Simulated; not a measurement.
# TbSi2Ag2, PBE: a self-consistent calculation at fixed positions

Program: an electronic-structure code (development build), plane waves with its own PAW datasets. The cell is strained, with displaced atoms. It was generated, and needn't be a real material.

## Input

Lengths are in Å, energies in eV and positions fractional. Keys for the starting density, mixing and convergence are left out.

```yaml
crystal:
  lattice:
    - [-0.004579, 4.376254, -0.084893]
    - [4.328157, -0.004579, 0.004124]
    - [2.156435, 2.296041, -5.300821]
  atoms:
    - { symbol: Tb, position: [0.007328, 0.992011, 0.008137] }
    - { symbol: Si, position: [0.39352, 0.388668, 0.214179] }
    - { symbol: Si, position: [0.580286, 0.615276, 0.796785] }
    - { symbol: Ag, position: [0.756254, 0.244605, 0.507249] }
    - { symbol: Ag, position: [0.245892, 0.752425, 0.498965] }
kpoints:
  mp_grid: { grid: [5, 5, 4], shift: [0.5, 0.0, 0.5] }
magnetization:
  spin_polarized: false
scf:
  occupations: { method: fermi_dirac }
  lower_state_search: "off"
hamiltonian:
  pseudopotentials: { kind: paw }
  xc: pbe
basis:
  ecutwfc: 420
```

## Result

- Free energy: -26393.2544 eV per cell, -5278.6509 eV per atom (its zero depends on the PAW datasets)
- Energy extrapolated to zero smearing: -26392.8197 eV per cell
- Valence electrons: 65
- k-points at the start of the run: 50
- Spin: not polarised

Electrons near each atom are the smooth valence density's integral over a sphere (radii in Å: Tb 1.40, Si 1.40, Ag 1.40). The spheres may overlap, only waves up to 11 Å⁻¹ are summed, and the values aren't ionic charges.

| Atom | Electrons |
|---|---|
| Tb 1 | 16.78 |
| Si 2 | 3.47 |
| Si 3 | 3.45 |
| Ag 4 | 18.16 |
| Ag 5 | 18.15 |

Long-wave Fourier components of the smooth valence density, as its integral over the cell times exp(-iG·r), in electrons:

| h k l | d, Å | Re | Im |
|---|---|---|---|
| 0 0 1 | 5.257 | -15.8 | -0.21 |
| 1 0 1 | 4.097 | 9.21 | -1.49 |
| 0 1 0 | 4.005 | 11.6 | 0.75 |
| 0 1 1 | 4.000 | 10.7 | 0.15 |
| 1 0 0 | 3.982 | 11.6 | -0.93 |
| 1 -1 0 | 3.079 | -11.6 | -0.50 |
| 1 1 1 | 3.073 | -11.6 | -0.04 |
| 1 0 2 | 2.791 | 13.6 | -1.71 |
| 0 1 -1 | 2.726 | 10.1 | 1.07 |
| 0 1 2 | 2.721 | 10.5 | -0.58 |
| 1 -1 1 | 2.692 | 33.8 | -2.38 |
| 1 1 2 | 2.685 | 34.0 | -1.88 |
| 1 0 -1 | 2.683 | 10.9 | 0.10 |
| 0 0 2 | 2.629 | 31.9 | -1.87 |

This state isn't known to be the ground state.
